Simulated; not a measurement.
# F12Al2Sc2Hg, PBE: a self-consistent calculation at fixed positions

Program: an electronic-structure code (development build), plane waves with its own PAW datasets. The cell is a crystal's, with a point defect. It was generated, and needn't be a real material.

## Input

Lengths are in Å, energies in eV and positions fractional. Keys for the starting density, mixing and convergence are left out.

```yaml
crystal:
  lattice:
    - [5.076352, -0.011334, -0.010007]
    - [-0.011334, 5.046661, -0.01245]
    - [-0.019416, -0.024154, 9.816868]
  atoms:
    - { symbol: F, position: [0.287278, 0.159934, 0.097326] }
    - { symbol: F, position: [0.155805, 0.727641, 0.877818] }
    - { symbol: F, position: [0.772053, 0.858557, 0.082207] }
    - { symbol: F, position: [0.921874, 0.279012, 0.874681] }
    - { symbol: F, position: [0.677516, 0.190418, 0.615398] }
    - { symbol: F, position: [0.909164, 0.714383, 0.416796] }
    - { symbol: F, position: [0.248348, 0.894586, 0.598114] }
    - { symbol: F, position: [0.160403, 0.31859, 0.388114] }
    - { symbol: F, position: [0.307872, 0.714447, 0.20661] }
    - { symbol: F, position: [0.692615, 0.682151, 0.75171] }
    - { symbol: F, position: [0.627832, 0.315901, 0.261097] }
    - { symbol: F, position: [0.296494, 0.29719, 0.750954] }
    - { symbol: Al, position: [0.477295, 0.512141, 0.979276] }
    - { symbol: Al, position: [0.558677, 0.496395, 0.510941] }
    - { symbol: Sc, position: [0.011791, 0.016497, 0.238116] }
    - { symbol: Sc, position: [0.013268, 0.003349, 0.751583] }
    - { symbol: Hg, position: [0.533608, 0.030012, 0.921496] }
kpoints:
  mp_grid: { grid: [4, 4, 2], shift: [0.5, 0.0, 0.0] }
magnetization:
  spin_polarized: false
scf:
  occupations: { method: fermi_dirac }
  lower_state_search: "off"
hamiltonian:
  pseudopotentials: { kind: paw }
  xc: pbe
basis:
  ecutwfc: 420
```

## Result

- Free energy: -28867.7874 eV per cell, -1698.1051 eV per atom (its zero depends on the PAW datasets)
- Energy extrapolated to zero smearing: -28867.7716 eV per cell
- Valence electrons: 132
- k-points at the start of the run: 16
- Spin: not polarised

Electrons near each atom are the smooth valence density's integral over a sphere (radii in Å: F 0.96, Al 1.40, Sc 1.40, Hg 1.40). The spheres may overlap, only waves up to 11 Å⁻¹ are summed, and the values aren't ionic charges.

| Atom | Electrons |
|---|---|
| F 1 | 6.70 |
| F 2 | 6.70 |
| F 3 | 6.70 |
| F 4 | 6.72 |
| F 5 | 6.67 |
| F 6 | 6.60 |
| F 7 | 6.66 |
| F 8 | 6.61 |
| F 9 | 6.63 |
| F 10 | 6.63 |
| F 11 | 6.59 |
| F 12 | 6.68 |
| Al 13 | 1.66 |
| Al 14 | 1.32 |
| Sc 15 | 9.30 |
| Sc 16 | 10.04 |
| Hg 17 | 18.64 |

Long-wave Fourier components of the smooth valence density, as its integral over the cell times exp(-iG·r), in electrons:

| h k l | d, Å | Re | Im |
|---|---|---|---|
| 0 0 1 | 9.817 | 18.5 | 12.6 |
| 1 0 0 | 5.076 | 1.91 | -4.09 |
| 0 1 0 | 5.047 | 30.5 | -6.12 |
| 0 0 2 | 4.908 | -17.2 | 11.4 |
| 1 0 -1 | 4.516 | -9.49 | 6.03 |
| 1 0 1 | 4.502 | -16.0 | -3.49 |
| 0 1 -1 | 4.497 | 14.5 | -8.43 |
| 0 1 1 | 4.479 | 17.8 | 8.10 |
| 1 -1 0 | 3.587 | 1.54 | -7.79 |
| 1 1 0 | 3.571 | -1.46 | 7.50 |
| 1 0 -2 | 3.536 | -7.40 | -3.21 |
| 0 1 -2 | 3.527 | 0.70 | 11.0 |
| 1 0 2 | 3.522 | -12.4 | 10.9 |
| 0 1 2 | 3.510 | 7.60 | -4.03 |

This state isn't known to be the ground state.
